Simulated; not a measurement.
# Rh2Pb4, r2SCAN: a self-consistent calculation at fixed positions

Program: an electronic-structure code (development build), plane waves with its own PAW datasets. The cell matches entry 1524519 of the Crystallography Open Database, at 1.016 times its volume per atom.

## Input

Lengths are in Å, energies in eV and positions fractional. Keys for the starting density, mixing and convergence are left out.

```yaml
crystal:
  lattice:
    - [-3.355256, 3.355256, 2.93145]
    - [3.355256, -3.355256, 2.93145]
    - [3.355256, 3.355256, -2.93145]
  atoms:
    - { symbol: Rh, position: [0.25, 0.25, 0.0] }
    - { symbol: Rh, position: [0.75, 0.75, 0.0] }
    - { symbol: Pb, position: [0.666, 0.166, 0.832] }
    - { symbol: Pb, position: [0.166, 0.334, 0.5] }
    - { symbol: Pb, position: [0.334, 0.834, 0.168] }
    - { symbol: Pb, position: [0.834, 0.666, 0.5] }
kpoints:
  mp_grid: { grid: [4, 4, 4], shift: [0.0, 0.0, 0.0] }
magnetization:
  spin_polarized: false
scf:
  occupations: { method: fermi_dirac }
  lower_state_search: "off"
hamiltonian:
  pseudopotentials: { kind: paw }
  xc: r2scan
basis:
  ecutwfc: 500
```

## Result

- Free energy: -60514.6850 eV per cell, -10085.7808 eV per atom (its zero depends on the PAW datasets)
- Energy extrapolated to zero smearing: -60514.6457 eV per cell
- Valence electrons: 90
- k-points at the start of the run: 13
- Spin: not polarised

Electrons near each atom are the smooth valence density's integral over a sphere (radii in Å: Rh 1.40, Pb 1.40). The spheres may overlap, only waves up to 11 Å⁻¹ are summed, and the values aren't ionic charges.

| Atom | Electrons |
|---|---|
| Rh 1 | 16.25 |
| Rh 2 | 16.25 |
| Pb 3 | 12.08 |
| Pb 4 | 12.08 |
| Pb 5 | 12.08 |
| Pb 6 | 12.08 |

Long-wave Fourier components of the smooth valence density, as its integral over the cell times exp(-iG·r), in electrons:

| h k l | d, Å | Re | Im |
|---|---|---|---|
| 0 0 1 | 4.745 | 17.4 | 0.00 |
| 1 -1 0 | 4.745 | 17.4 | 0.00 |
| 1 -1 -1 | 3.355 | 7.08 | 0.00 |
| 1 -1 1 | 3.355 | 7.08 | 0.00 |
| 1 1 -1 | 2.931 | 8.15 | 0.00 |
| 0 1 1 | 2.671 | 19.8 | 0.00 |
| 0 1 -2 | 2.671 | -19.8 | 0.00 |
| 1 0 1 | 2.671 | -19.8 | 0.00 |
| 1 0 -2 | 2.671 | 19.8 | 0.00 |
| 1 -2 0 | 2.671 | -19.8 | 0.00 |
| 1 -2 1 | 2.671 | 19.8 | 0.00 |
| 2 -1 0 | 2.671 | 19.8 | 0.00 |
| 2 -1 -1 | 2.671 | -19.8 | 0.00 |
| 0 2 -1 | 2.494 | -24.1 | 0.00 |

This state isn't known to be the ground state.
